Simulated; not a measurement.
# Si2Ce, LDA: a self-consistent calculation at fixed positions

Program: an electronic-structure code (development build), plane waves with its own PAW datasets. The cell is a known structure type with other elements put in, at an estimated volume. It was generated, and needn't be a real material.

## Input

Lengths are in Å, energies in eV and positions fractional. Keys for the starting density, mixing and convergence are left out.

```yaml
crystal:
  lattice:
    - [1.990229, 3.447171, 0.0]
    - [-1.990229, 3.447171, 0.0]
    - [0.0, 0.0, 4.264223]
  atoms:
    - { symbol: Si, position: [0.3333, 0.3334, 0.5] }
    - { symbol: Si, position: [0.6666, 0.6667, 0.5] }
    - { symbol: Ce, position: [0.0, 0.0, 0.0] }
kpoints:
  mp_grid: { grid: [5, 5, 4], shift: [0.0, 0.0, 0.0] }
magnetization:
  spin_polarized: false
scf:
  occupations: { method: fermi_dirac, width: 0.0544 }
  lower_state_search: "off"
hamiltonian:
  pseudopotentials: { kind: paw }
  xc: lda
basis:
  ecutwfc: 420
```

## Result

- Free energy: -7616.9112 eV per cell, -2538.9704 eV per atom (its zero depends on the PAW datasets)
- Energy extrapolated to zero smearing: -7616.8976 eV per cell
- Valence electrons: 20
- k-points at the start of the run: 27
- Spin: not polarised

Electrons near each atom are the smooth valence density's integral over a sphere (radii in Å: Si 1.40, Ce 1.40). The spheres may overlap, only waves up to 11 Å⁻¹ are summed, and the values aren't ionic charges.

| Atom | Electrons |
|---|---|
| Si 1 | 3.72 |
| Si 2 | 3.72 |
| Ce 3 | 9.41 |

Long-wave Fourier components of the smooth valence density, as the integral over the cell of the density times exp(-iG·r), in electrons:

| h k l | d, Å | Re | Im |
|---|---|---|---|
| 0 0 1 | 4.264 | 2.93 | 0.00 |
| 0 1 0 | 3.447 | 4.11 | 0.00 |
| 1 0 0 | 3.447 | 4.11 | 0.00 |
| 1 1 0 | 3.447 | 4.11 | 0.00 |
| 0 1 1 | 2.681 | 4.38 | 0.00 |
| 0 1 -1 | 2.681 | 4.38 | 0.00 |
| 1 0 1 | 2.681 | 4.38 | 0.00 |
| 1 0 -1 | 2.681 | 4.38 | 0.00 |
| 1 1 1 | 2.681 | 4.38 | 0.00 |
| 1 1 -1 | 2.681 | 4.38 | 0.00 |
| 0 0 2 | 2.132 | 2.21 | 0.00 |
| 1 -1 0 | 1.990 | 1.55 | 0.00 |
| 1 2 0 | 1.990 | 1.55 | 0.00 |
| 2 1 0 | 1.990 | 1.55 | 0.00 |

This state isn't known to be the ground state. Spin polarisation was switched off, and a magnetic state may lie much lower.
